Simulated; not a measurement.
# Tm2Sb4Ag2, PBE: a self-consistent calculation at fixed positions

Program: an electronic-structure code (development build), plane waves with its own PAW datasets. The cell is a known structure type with other elements put in, then strained and with its atoms displaced. It was generated, and needn't be a real material.

## Input

Lengths are in Å, energies in eV and positions fractional. Keys for the starting density, mixing and convergence are left out.

```yaml
crystal:
  lattice:
    - [4.304115, 0.011551, 0.043227]
    - [0.011551, 4.374618, 0.003445]
    - [0.105945, 0.008444, 10.782359]
  atoms:
    - { symbol: Tm, position: [0.247363, 0.230239, 0.253819] }
    - { symbol: Tm, position: [0.778469, 0.752424, 0.731946] }
    - { symbol: Sb, position: [0.27035, 0.275087, 0.810258] }
    - { symbol: Sb, position: [0.775387, 0.754692, 0.182544] }
    - { symbol: Ag, position: [0.732929, 0.281978, 0.001213] }
    - { symbol: Ag, position: [0.249969, 0.769524, 0.016187] }
    - { symbol: Sb, position: [0.75355, 0.241132, 0.496542] }
    - { symbol: Sb, position: [0.270459, 0.756128, 0.490771] }
kpoints:
  mp_grid: { grid: [4, 4, 2], shift: [0.5, 0.0, 0.0] }
magnetization:
  spin_polarized: false
scf:
  occupations: { method: fermi_dirac }
  lower_state_search: "off"
hamiltonian:
  pseudopotentials: { kind: paw }
  xc: pbe
basis:
  ecutwfc: 420
```

## Result

- Free energy: -66945.9768 eV per cell, -8368.2471 eV per atom (its zero depends on the PAW datasets)
- Energy extrapolated to zero smearing: -66945.5907 eV per cell
- Valence electrons: 144
- k-points at the start of the run: 16
- Spin: not polarised

Electrons near each atom are the smooth valence density's integral over a sphere (radii in Å: Tm 1.40, Sb 1.40, Ag 1.40). The spheres may overlap, only waves up to 11 Å⁻¹ are summed, and the values aren't ionic charges.

| Atom | Electrons |
|---|---|
| Tm 1 | 20.86 |
| Tm 2 | 20.83 |
| Sb 3 | 13.14 |
| Sb 4 | 13.22 |
| Ag 5 | 18.03 |
| Ag 6 | 18.06 |
| Sb 7 | 13.08 |
| Sb 8 | 13.09 |

Long-wave Fourier components of the smooth valence density, as its integral over the cell times exp(-iG·r), in electrons:

| h k l | d, Å | Re | Im |
|---|---|---|---|
| 0 0 1 | 10.781 | 16.2 | -3.02 |
| 0 0 2 | 5.390 | 0.81 | -5.94 |
| 0 1 0 | 4.375 | 1.03 | 0.47 |
| 1 0 0 | 4.303 | 1.15 | -0.36 |
| 0 1 1 | 4.056 | -17.0 | -5.12 |
| 0 1 -1 | 4.051 | 11.4 | 3.09 |
| 1 0 1 | 4.024 | -18.4 | -1.16 |
| 1 0 -1 | 3.970 | 17.0 | -1.38 |
| 0 0 3 | 3.594 | -4.29 | -7.33 |
| 0 1 2 | 3.399 | 18.8 | -0.80 |
| 1 0 2 | 3.396 | 10.7 | -1.12 |
| 0 1 -2 | 3.394 | -22.0 | 2.15 |
| 1 0 -2 | 3.331 | -22.1 | 4.41 |
| 1 1 0 | 3.076 | -5.42 | 1.10 |

This state isn't known to be the ground state.
